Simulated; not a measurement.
# YNaS2, a composed functional: a self-consistent calculation at fixed positions

Program: an electronic-structure code (development build), plane waves with its own PAW datasets. The cell is a known structure type with other elements put in, at an estimated volume, with no exact symmetry. It was generated, and needn't be a real material.

## Input

Lengths are in Å, energies in eV and positions fractional. Keys for the starting density, mixing and convergence are left out.

```yaml
crystal:
  lattice:
    - [3.77835091, 0.00528829, -0.00139984]
    - [-1.8845955, 3.28106025, 0.0089786]
    - [-1.88998881, 1.10790907, 6.38891062]
  atoms:
    - { symbol: "Y", position: [0.482609, 0.465, 0.488186] }
    - { symbol: Na, position: [0.0152, 0.983585, 0.982232] }
    - { symbol: S, position: [0.229723, 0.721135, 0.727624] }
    - { symbol: S, position: [0.769486, 0.221563, 0.283671] }
kpoints:
  mp_grid: { grid: [6, 6, 3], shift: [0.0, 0.0, 0.5] }
magnetization:
  spin_polarized: false
scf:
  occupations: { method: fermi_dirac }
  lower_state_search: "off"
hamiltonian:
  pseudopotentials: { kind: paw }
  xc: { exchange: b88, correlation: lyp }
basis:
  ecutwfc: 420
```

## Result

- Free energy: -7170.8667 eV per cell, -1792.7167 eV per atom (its zero depends on the PAW datasets)
- Energy extrapolated to zero smearing: -7170.8667 eV per cell
- Valence electrons: 32
- k-points at the start of the run: 56
- Spin: not polarised

Electrons near each atom are the smooth valence density's integral over a sphere (radii in Å: Y 1.40, Na 1.40, S 1.32). The spheres may overlap, only waves up to 11 Å⁻¹ are summed, and the values aren't ionic charges.

| Atom | Electrons |
|---|---|
| Y 1 | 9.11 |
| Na 2 | 8.36 |
| S 3 | 5.54 |
| S 4 | 5.61 |

Long-wave Fourier components of the smooth valence density, as its integral over the cell times exp(-iG·r), in electrons:

| h k l | d, Å | Re | Im |
|---|---|---|---|
| 0 0 1 | 6.385 | -2.60 | 0.35 |
| 0 1 0 | 3.234 | 1.25 | -0.55 |
| 1 0 0 | 3.233 | 1.95 | -1.28 |
| 1 -1 -1 | 3.226 | 1.26 | -1.10 |
| 0 0 2 | 3.193 | 6.60 | 2.78 |
| 0 1 1 | 3.111 | 6.18 | 2.22 |
| 1 0 -1 | 3.100 | 6.29 | -1.42 |
| 1 -1 0 | 3.092 | 6.40 | -0.92 |
| 1 0 1 | 2.708 | 15.3 | 0.79 |
| 1 -1 -2 | 2.705 | 14.7 | -4.26 |
| 0 1 -1 | 2.702 | 15.3 | 1.57 |
| 0 1 2 | 2.499 | 3.23 | 0.60 |
| 1 0 -2 | 2.489 | 2.52 | -1.70 |
| 1 -1 1 | 2.484 | 3.05 | -0.61 |

This state isn't known to be the ground state.
